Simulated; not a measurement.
# O2YbNi2, a composed functional: a self-consistent calculation at fixed positions

Program: an electronic-structure code (development build), plane waves with its own PAW datasets. The cell is a known structure type with other elements put in, then strained and with its atoms displaced. It was generated, and needn't be a real material.

## Input

Lengths are in Å, energies in eV and positions fractional. Keys for the starting density, mixing and convergence are left out.

```yaml
crystal:
  lattice:
    - [0.004237, 3.739979, -0.004625]
    - [3.750225, 0.004237, 0.024888]
    - [1.848806, 1.877391, -4.260613]
  atoms:
    - { symbol: O, position: [0.368411, 0.391748, 0.258525] }
    - { symbol: O, position: [0.636161, 0.612012, 0.754228] }
    - { symbol: Yb, position: [0.998234, 0.990964, 0.008067] }
    - { symbol: Ni, position: [0.755521, 0.246969, 0.5023] }
    - { symbol: Ni, position: [0.217227, 0.741749, 0.526805] }
kpoints:
  mp_grid: { grid: [5, 5, 4], shift: [0.5, 0.5, 0.5] }
magnetization:
  spin_polarized: false
scf:
  occupations: { method: fermi_dirac, width: 0.0233 }
  lower_state_search: "off"
hamiltonian:
  pseudopotentials: { kind: paw }
  xc: { exchange: { pbe: 0.54, rpbe: 0.46 }, correlation: pbe }
basis:
  ecutwfc: 420
```

## Result

- Free energy: -26618.4328 eV per cell, -5323.6866 eV per atom (its zero depends on the PAW datasets)
- Energy extrapolated to zero smearing: -26618.4226 eV per cell
- Valence electrons: 72
- k-points at the start of the run: 50
- Spin: not polarised

Electrons near each atom are the smooth valence density's integral over a sphere (radii in Å: O 0.95, Yb 1.40, Ni 1.38). The spheres may overlap, only waves up to 11 Å⁻¹ are summed, and the values aren't ionic charges.

| Atom | Electrons |
|---|---|
| O 1 | 5.52 |
| O 2 | 5.54 |
| Yb 3 | 22.06 |
| Ni 4 | 17.78 |
| Ni 5 | 17.83 |

Long-wave Fourier components of the smooth valence density, as its integral over the cell times exp(-iG·r), in electrons:

| h k l | d, Å | Re | Im |
|---|---|---|---|
| 0 0 1 | 4.271 | -11.6 | 1.85 |
| 0 1 0 | 3.450 | 9.89 | 1.06 |
| 1 0 1 | 3.429 | 9.43 | -0.30 |
| 1 0 0 | 3.423 | 14.8 | 0.56 |
| 0 1 1 | 3.417 | 9.92 | 0.54 |
| 1 1 1 | 2.651 | -2.23 | -1.04 |
| 1 -1 0 | 2.645 | -2.20 | -2.00 |
| 0 1 -1 | 2.282 | 20.0 | 1.85 |
| 1 0 2 | 2.268 | 17.2 | -1.55 |
| 1 0 -1 | 2.263 | 14.0 | 0.17 |
| 1 1 0 | 2.260 | 36.5 | 3.69 |
| 1 -1 1 | 2.260 | 37.4 | -2.29 |
| 0 1 2 | 2.253 | 21.8 | -1.55 |
| 1 1 2 | 2.245 | 35.9 | -1.83 |

This state isn't known to be the ground state.
